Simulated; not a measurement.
# Pb4I2, a composed functional: a self-consistent calculation at fixed positions

Program: an electronic-structure code (development build), plane waves with its own PAW datasets. The cell is a known structure type with other elements put in, at an estimated volume. It was generated, and needn't be a real material.

## Input

Lengths are in Å, energies in eV and positions fractional. Keys for the starting density, mixing and convergence are left out.

```yaml
crystal:
  lattice:
    - [-3.822884, 3.822884, 3.255787]
    - [3.822884, -3.822884, 3.255787]
    - [3.822884, 3.822884, -3.255787]
  atoms:
    - { symbol: Pb, position: [0.658, 0.158, 0.816] }
    - { symbol: Pb, position: [0.158, 0.342, 0.5] }
    - { symbol: Pb, position: [0.342, 0.842, 0.184] }
    - { symbol: Pb, position: [0.842, 0.658, 0.5] }
    - { symbol: I, position: [0.25, 0.25, 0.0] }
    - { symbol: I, position: [0.75, 0.75, 0.0] }
kpoints:
  mp_grid: { grid: [4, 4, 4], shift: [0.5, 0.5, 0.5] }
magnetization:
  spin_polarized: false
scf:
  occupations: { method: fermi_dirac, width: 0.0223 }
  lower_state_search: "off"
hamiltonian:
  pseudopotentials: { kind: paw }
  xc: { exchange: r2scan, correlation: pbe }
basis:
  ecutwfc: 500
```

## Result

- Free energy: -62729.6764 eV per cell, -10454.9461 eV per atom (its zero depends on the PAW datasets)
- Energy extrapolated to zero smearing: -62729.6732 eV per cell
- Valence electrons: 90
- k-points at the start of the run: 11
- Spin: not polarised

Electrons near each atom are the smooth valence density's integral over a sphere (radii in Å: Pb 1.40, I 1.40). The spheres may overlap, only waves up to 11 Å⁻¹ are summed, and the values aren't ionic charges.

| Atom | Electrons |
|---|---|
| Pb 1 | 11.87 |
| Pb 2 | 11.87 |
| Pb 3 | 11.87 |
| Pb 4 | 11.87 |
| I 5 | 15.19 |
| I 6 | 15.19 |

Long-wave Fourier components of the smooth valence density, as its integral over the cell times exp(-iG·r), in electrons:

| h k l | d, Å | Re | Im |
|---|---|---|---|
| 0 0 1 | 5.406 | 14.9 | 0.00 |
| 1 -1 0 | 5.406 | 14.9 | 0.00 |
| 1 -1 -1 | 3.823 | 9.38 | 0.00 |
| 1 -1 1 | 3.823 | 9.38 | 0.00 |
| 1 1 -1 | 3.256 | 10.7 | 0.00 |
| 2 -1 -1 | 3.027 | -23.0 | 0.00 |
| 0 1 1 | 3.027 | 23.0 | 0.00 |
| 0 1 -2 | 3.027 | -23.0 | 0.00 |
| 1 0 1 | 3.027 | -23.0 | 0.00 |
| 1 0 -2 | 3.027 | 23.0 | 0.00 |
| 1 -2 0 | 3.027 | -23.0 | 0.00 |
| 1 -2 1 | 3.027 | 23.0 | 0.00 |
| 2 -1 0 | 3.027 | 23.0 | 0.00 |
| 0 2 -1 | 2.789 | -27.2 | 0.00 |

This state isn't known to be the ground state.
